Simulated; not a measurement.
# Ba3MgNb2O8, BLYP: a self-consistent calculation at fixed positions

Program: an electronic-structure code (development build), plane waves with its own PAW datasets. The cell is a crystal's, with a point defect. It was generated, and needn't be a real material.

## Input

Lengths are in Å, energies in eV and positions fractional. Keys for the starting density, mixing and convergence are left out.

```yaml
crystal:
  lattice:
    - [5.922106, -0.011883, 0.072762]
    - [-2.971344, 4.931391, -0.202721]
    - [0.089293, -0.235712, 7.235357]
  atoms:
    - { symbol: Ba, position: [0.338401, 0.667136, 0.662228] }
    - { symbol: Ba, position: [0.655968, 0.321092, 0.328695] }
    - { symbol: Ba, position: [0.996413, 0.998638, 0.991729] }
    - { symbol: Mg, position: [0.999629, 0.006236, 0.502328] }
    - { symbol: Nb, position: [0.335153, 0.667636, 0.166153] }
    - { symbol: Nb, position: [0.658357, 0.331074, 0.81563] }
    - { symbol: O, position: [0.49902, 0.000863, 0.998605] }
    - { symbol: O, position: [0.006791, 0.497638, 0.000549] }
    - { symbol: O, position: [0.487144, 0.498088, 0.002389] }
    - { symbol: O, position: [0.16305, 0.340294, 0.333337] }
    - { symbol: O, position: [0.664254, 0.841103, 0.322179] }
    - { symbol: O, position: [0.173126, 0.818453, 0.316084] }
    - { symbol: O, position: [0.838574, 0.660308, 0.664282] }
    - { symbol: O, position: [0.825752, 0.163874, 0.66758] }
kpoints:
  mp_grid: { grid: [4, 4, 3], shift: [0.5, 0.0, 0.5] }
magnetization:
  spin_polarized: false
scf:
  occupations: { method: cold, width: 0.0402 }
  lower_state_search: "off"
hamiltonian:
  pseudopotentials: { kind: paw }
  xc: blyp
basis:
  ecutwfc: 420
```

## Result

- Free energy: -33535.3272 eV per cell, -2395.3805 eV per atom (its zero depends on the PAW datasets)
- Energy extrapolated to zero smearing: -33535.3272 eV per cell
- Valence electrons: 114
- k-points at the start of the run: 24
- Spin: not polarised

Electrons near each atom are the smooth valence density's integral over a sphere (radii in Å: Ba 1.40, Mg 1.40, Nb 1.40, O 0.95). The spheres may overlap, only waves up to 11 Å⁻¹ are summed, and the values aren't ionic charges.

| Atom | Electrons |
|---|---|
| Ba 1 | 7.41 |
| Ba 2 | 7.40 |
| Ba 3 | 7.41 |
| Mg 4 | 9.37 |
| Nb 5 | 12.01 |
| Nb 6 | 11.47 |
| O 7 | 5.71 |
| O 8 | 5.71 |
| O 9 | 5.76 |
| O 10 | 5.69 |
| O 11 | 5.71 |
| O 12 | 5.75 |
| O 13 | 5.68 |
| O 14 | 5.72 |

Long-wave Fourier components of the smooth valence density, as its integral over the cell times exp(-iG·r), in electrons:

| h k l | d, Å | Re | Im |
|---|---|---|---|
| 0 0 1 | 7.222 | 4.68 | -4.68 |
| 1 -1 0 | 5.079 | -5.37 | 6.29 |
| 1 0 0 | 5.066 | 0.12 | 3.76 |
| 0 1 0 | 4.917 | -3.82 | 4.11 |
| 1 -1 1 | 4.267 | 0.66 | -2.88 |
| 0 1 -1 | 4.196 | -19.7 | 1.14 |
| 1 0 -1 | 4.173 | 4.52 | -5.90 |
| 1 0 1 | 4.122 | -30.0 | -1.23 |
| 1 -1 -1 | 4.051 | -20.0 | -0.67 |
| 0 1 1 | 3.945 | -0.04 | -2.81 |
| 0 0 2 | 3.611 | -0.75 | 2.14 |
| 1 -1 2 | 3.023 | 21.5 | 2.35 |
| 0 1 -2 | 3.007 | -2.05 | -4.40 |
| 2 -1 0 | 2.960 | 21.2 | 0.81 |

This state isn't known to be the ground state.
